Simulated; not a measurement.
# HgYb, a composed functional +U: a self-consistent calculation at fixed positions

Program: an electronic-structure code (development build), plane waves with its own PAW datasets. The system is an isolated atom, molecule or cluster in a periodic box.

## Input

Lengths are in Å, energies in eV and positions fractional. Keys for the starting density, mixing and convergence are left out.

```yaml
crystal:
  lattice:
    - [8.787316, 0.0, 0.0]
    - [0.0, 11.902983, 0.0]
    - [0.0, 0.0, 13.119394]
  atoms:
    - { symbol: Hg, position: [0.297761, 0.748084, 0.329049] }
    - { symbol: Yb, position: [0.302987, 0.574514, 0.527396] }
kpoints:
  mp_grid: { grid: [1, 1, 1], shift: [0.0, 0.0, 0.0] }
magnetization:
  spin_polarized: false
scf:
  occupations: { method: fermi_dirac, width: 0.032 }
hamiltonian:
  pseudopotentials: { kind: paw }
  xc: { exchange: rpbe, correlation: lda }
  hubbard:
    projectors: all-electron-ortho-atomic
    sites: [{ species: Yb, l: f, u_eff: 6.93 }]
basis:
  ecutwfc: 420
```

## Result

- Free energy: -27812.0200 eV per cell, -13906.0100 eV per atom (its zero depends on the PAW datasets)
- Energy extrapolated to zero smearing: -27812.0200 eV per cell
- Valence electrons: 44
- k-points at the start of the run: 1
- Spin: not polarised

Electrons near each atom are the smooth valence density's integral over a sphere (radii in Å: Hg 1.40, Yb 1.40). The spheres may overlap, only waves up to 11 Å⁻¹ are summed, and the values aren't ionic charges.

| Atom | Electrons |
|---|---|
| Hg 1 | 18.50 |
| Yb 2 | 21.98 |

Eigenvalues of the Hubbard occupation matrices (for one spin):

- Yb 2 4f: 1.00 1.00 1.00 1.00 1.00 1.00 1.00

Long-wave Fourier components of the smooth valence density, as its integral over the cell times exp(-iG·r), in electrons:

| h k l | d, Å | Re | Im |
|---|---|---|---|
| 0 0 1 | 13.119 | -32.2 | -13.1 |
| 0 1 0 | 11.903 | -20.9 | 29.8 |
| 0 1 1 | 8.815 | 34.8 | -22.3 |
| 0 1 -1 | 8.815 | 5.17 | -15.7 |
| 1 0 0 | 8.787 | -12.9 | -39.3 |
| 1 0 1 | 7.301 | -2.17 | 32.3 |
| 1 0 -1 | 7.301 | 21.5 | 25.3 |
| 1 1 0 | 7.069 | 33.2 | 10.0 |
| 1 -1 0 | 7.069 | -20.3 | 27.3 |
| 0 0 2 | 6.560 | 10.5 | 7.69 |
| 1 1 1 | 6.223 | -30.2 | -24.6 |
| 1 1 -1 | 6.223 | -16.2 | 0.05 |
| 1 -1 1 | 6.223 | 12.0 | -9.12 |
| 1 -1 -1 | 6.223 | 9.73 | -37.8 |

This state isn't known to be the ground state.
